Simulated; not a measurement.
# Rb2O6N2, a composed functional: a self-consistent calculation at fixed positions

Program: an electronic-structure code (development build), plane waves with its own PAW datasets. The cell matches entry 2106532 of the Crystallography Open Database, at 1.018 times its volume per atom.

## Input

Lengths are in Å, energies in eV and positions fractional. Keys for the starting density, mixing and convergence are left out.

```yaml
crystal:
  lattice:
    - [5.701464, 0.0, 0.0]
    - [0.0, 5.212508, 0.0]
    - [0.0, 0.0, 4.827179]
  atoms:
    - { symbol: Rb, position: [0.0, 0.5, 0.6] }
    - { symbol: Rb, position: [0.5, 0.0, 0.4] }
    - { symbol: O, position: [0.0, 0.0, 0.26] }
    - { symbol: O, position: [0.5, 0.5, 0.74] }
    - { symbol: O, position: [0.19, 0.0, 0.87] }
    - { symbol: O, position: [0.81, 0.0, 0.87] }
    - { symbol: O, position: [0.69, 0.5, 0.13] }
    - { symbol: O, position: [0.31, 0.5, 0.13] }
    - { symbol: "N", position: [0.0, 0.0, 0.0] }
    - { symbol: "N", position: [0.5, 0.5, 0.0] }
kpoints:
  mp_grid: { grid: [2, 2, 3], shift: [0, 0, 0] }
magnetization:
  spin_polarized: false
scf:
  occupations: { method: fermi_dirac }
hamiltonian:
  pseudopotentials: { kind: paw }
  xc: { preset: r2scan0, exx: 0.071 }
basis:
  ecutwfc: 500
```

## Result

The hybrid ran on the mesh above. Its free energy and density were then corrected to a 3×4×4 mesh, by adding the change that an r2SCAN run showed between the two meshes.

- Free energy: -10730.8122 eV per cell, -1073.0812 eV per atom (its zero depends on the PAW datasets)
- Valence electrons: 64
- k-points at the start of the run: 8
- Spin: not polarised

Electrons near each atom are the smooth valence density's integral over a sphere (radii in Å: Rb 1.40, O 0.95, N 1.02). The spheres may overlap, only waves up to 11 Å⁻¹ are summed, and the values aren't ionic charges.

| Atom | Electrons |
|---|---|
| Rb 1 | 7.47 |
| Rb 2 | 7.47 |
| O 3 | 6.01 |
| O 4 | 6.01 |
| O 5 | 6.01 |
| O 6 | 6.01 |
| O 7 | 6.01 |
| O 8 | 6.01 |
| N 9 | 6.74 |
| N 10 | 6.74 |

Long-wave Fourier components of the smooth valence density, as the integral over the cell of the density times exp(-iG·r), in electrons:

| h k l | d, Å | Re | Im |
|---|---|---|---|
| 0 0 1 | 4.827 | 11.5 | 0.00 |
| 1 1 0 | 3.847 | 13.6 | 0.00 |
| 1 -1 0 | 3.847 | 13.6 | 0.00 |
| 1 0 1 | 3.684 | 0.00 | 1.59 |
| 1 0 -1 | 3.684 | 0.00 | -1.59 |
| 0 1 1 | 3.542 | 0.00 | -1.49 |
| 0 1 -1 | 3.542 | 0.00 | 1.49 |
| 1 1 1 | 3.009 | 16.3 | 0.00 |
| 1 1 -1 | 3.009 | 16.3 | 0.00 |
| 1 -1 1 | 3.009 | 16.3 | 0.00 |
| 1 -1 -1 | 3.009 | 16.3 | 0.00 |
| 2 0 0 | 2.851 | 9.03 | 0.00 |
| 0 2 0 | 2.606 | 36.0 | 0.00 |
| 2 0 1 | 2.455 | -8.42 | 0.00 |

This state isn't known to be the ground state.
